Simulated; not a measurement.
# TmPb3, a composed functional: a self-consistent calculation at fixed positions

Program: an electronic-structure code (development build), plane waves with its own PAW datasets. The cell is strained, with displaced atoms. It was generated, and needn't be a real material.

## Input

Lengths are in Å, energies in eV and positions fractional. Keys for the starting density, mixing and convergence are left out.

```yaml
crystal:
  lattice:
    - [4.944715, -0.009907, 0.036289]
    - [-0.009907, 4.925245, -0.010981]
    - [0.036289, -0.010981, 4.950084]
  atoms:
    - { symbol: Tm, position: [0.011425, 0.994118, 0.015332] }
    - { symbol: Pb, position: [0.987709, 0.50074, 0.510594] }
    - { symbol: Pb, position: [0.471786, 0.013821, 0.512009] }
    - { symbol: Pb, position: [0.491921, 0.508056, 0.005048] }
kpoints:
  mp_grid: { grid: [4, 4, 4], shift: [0.5, 0.0, 0.5] }
magnetization:
  spin_polarized: false
scf:
  occupations: { method: fermi_dirac }
  lower_state_search: "off"
hamiltonian:
  pseudopotentials: { kind: paw }
  xc: { exchange: rpbe, correlation: pbe }
basis:
  ecutwfc: 420
```

## Result

- Free energy: -48689.6063 eV per cell, -12172.4016 eV per atom (its zero depends on the PAW datasets)
- Energy extrapolated to zero smearing: -48689.4214 eV per cell
- Valence electrons: 65
- k-points at the start of the run: 32
- Spin: not polarised

Electrons near each atom are the smooth valence density's integral over a sphere (radii in Å: Tm 1.40, Pb 1.40). The spheres may overlap, only waves up to 11 Å⁻¹ are summed, and the values aren't ionic charges.

| Atom | Electrons |
|---|---|
| Tm 1 | 20.83 |
| Pb 2 | 11.99 |
| Pb 3 | 12.01 |
| Pb 4 | 12.00 |

Long-wave Fourier components of the smooth valence density, as its integral over the cell times exp(-iG·r), in electrons:

| h k l | d, Å | Re | Im |
|---|---|---|---|
| 0 0 1 | 4.950 | 8.59 | -0.68 |
| 1 0 0 | 4.944 | 8.73 | -3.03 |
| 0 1 0 | 4.925 | 8.60 | 0.38 |
| 1 0 1 | 3.524 | 8.11 | -2.26 |
| 0 1 -1 | 3.499 | 8.21 | 3.07 |
| 1 -1 0 | 3.496 | 8.56 | -3.96 |
| 0 1 1 | 3.484 | 8.46 | 0.48 |
| 1 1 0 | 3.482 | 8.42 | -2.01 |
| 1 0 -1 | 3.473 | 8.21 | 0.61 |
| 1 -1 1 | 2.874 | 36.3 | -1.21 |
| 1 1 1 | 2.858 | 36.4 | -2.09 |
| 1 1 -1 | 2.838 | 36.1 | 3.29 |
| 1 -1 -1 | 2.838 | 35.8 | 4.11 |
| 0 0 2 | 2.475 | 31.4 | -4.73 |

This state isn't known to be the ground state.
